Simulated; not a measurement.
# BiC2N2Cl2, r2SCAN: a self-consistent calculation at fixed positions

Program: an electronic-structure code (development build), plane waves with its own PAW datasets. The system is an isolated atom, molecule or cluster in a periodic box.

## Input

Lengths are in Å, energies in eV and positions fractional. Keys for the starting density, mixing and convergence are left out.

```yaml
crystal:
  lattice:
    - [16.270669, 0.0, 0.0]
    - [0.0, 15.180742, 0.0]
    - [0.0, 0.0, 14.259442]
  atoms:
    - { symbol: Bi, position: [0.519924299, 0.510154939, 0.544409254] }
    - { symbol: C, position: [0.619961097, 0.407276342, 0.577525897] }
    - { symbol: "N", position: [0.670092926, 0.353593301, 0.595723358] }
    - { symbol: C, position: [0.393801066, 0.460880033, 0.595610449] }
    - { symbol: "N", position: [0.329907074, 0.432915235, 0.621980535] }
    - { symbol: Cl, position: [0.515546369, 0.532894955, 0.376438913] }
    - { symbol: Cl, position: [0.553898842, 0.646406699, 0.623561087] }
kpoints:
  mp_grid: { grid: [1, 1, 1], shift: [0.0, 0.0, 0.0] }
magnetization:
  spin_polarized: true
scf:
  occupations: { method: gaussian, width: 0.0551 }
hamiltonian:
  pseudopotentials: { kind: paw }
  xc: r2scan
basis:
  ecutwfc: 500
```

## Result

- Free energy: -15847.3810 eV per cell, -2263.9116 eV per atom (its zero depends on the PAW datasets)
- Energy extrapolated to zero smearing: -15847.3810 eV per cell
- Valence electrons: 47
- k-points at the start of the run: 1
- Spin: collinear
- Total spin moment of the cell: about 1.0 μB

Electrons near each atom are the smooth valence density's integral over a sphere (radii in Å: Bi 1.40, C 1.06, N 1.02, Cl 1.28). The spheres may overlap, only waves up to 11 Å⁻¹ are summed, and the values aren't ionic charges. The spin moments are the program's own, from other spheres that don't overlap.

| Atom | Electrons | Spin moment, μB |
|---|---|---|
| Bi 1 | 12.78 | 0.11 |
| C 2 | 4.50 | 0.07 |
| N 3 | 5.13 | 0.00 |
| C 4 | 4.49 | 0.07 |
| N 5 | 5.13 | 0.00 |
| Cl 6 | 6.17 | 0.18 |
| Cl 7 | 6.17 | 0.18 |

Long-wave Fourier components of the smooth valence density, as its integral over the cell times exp(-iG·r), in electrons:

| h k l | d, Å | Re | Im |
|---|---|---|---|
| 1 0 0 | 16.271 | -38.2 | 4.99 |
| 0 1 0 | 15.181 | -39.7 | -1.43 |
| 0 0 1 | 14.259 | -37.7 | 14.3 |
| 1 1 0 | 11.100 | 33.3 | -4.40 |
| 1 -1 0 | 11.100 | 32.2 | -0.07 |
| 1 0 1 | 10.724 | 30.0 | -14.0 |
| 1 0 -1 | 10.724 | 31.8 | 4.94 |
| 0 1 1 | 10.393 | 34.3 | -8.68 |
| 0 1 -1 | 10.393 | 30.0 | 12.1 |
| 1 1 1 | 8.759 | -28.4 | 10.1 |
| 1 1 -1 | 8.759 | -27.1 | -3.17 |
| 1 -1 1 | 8.759 | -26.4 | 7.98 |
| 1 -1 -1 | 8.759 | -25.4 | -5.61 |
| 2 0 0 | 8.135 | 19.8 | -8.62 |

This state isn't known to be the ground state.
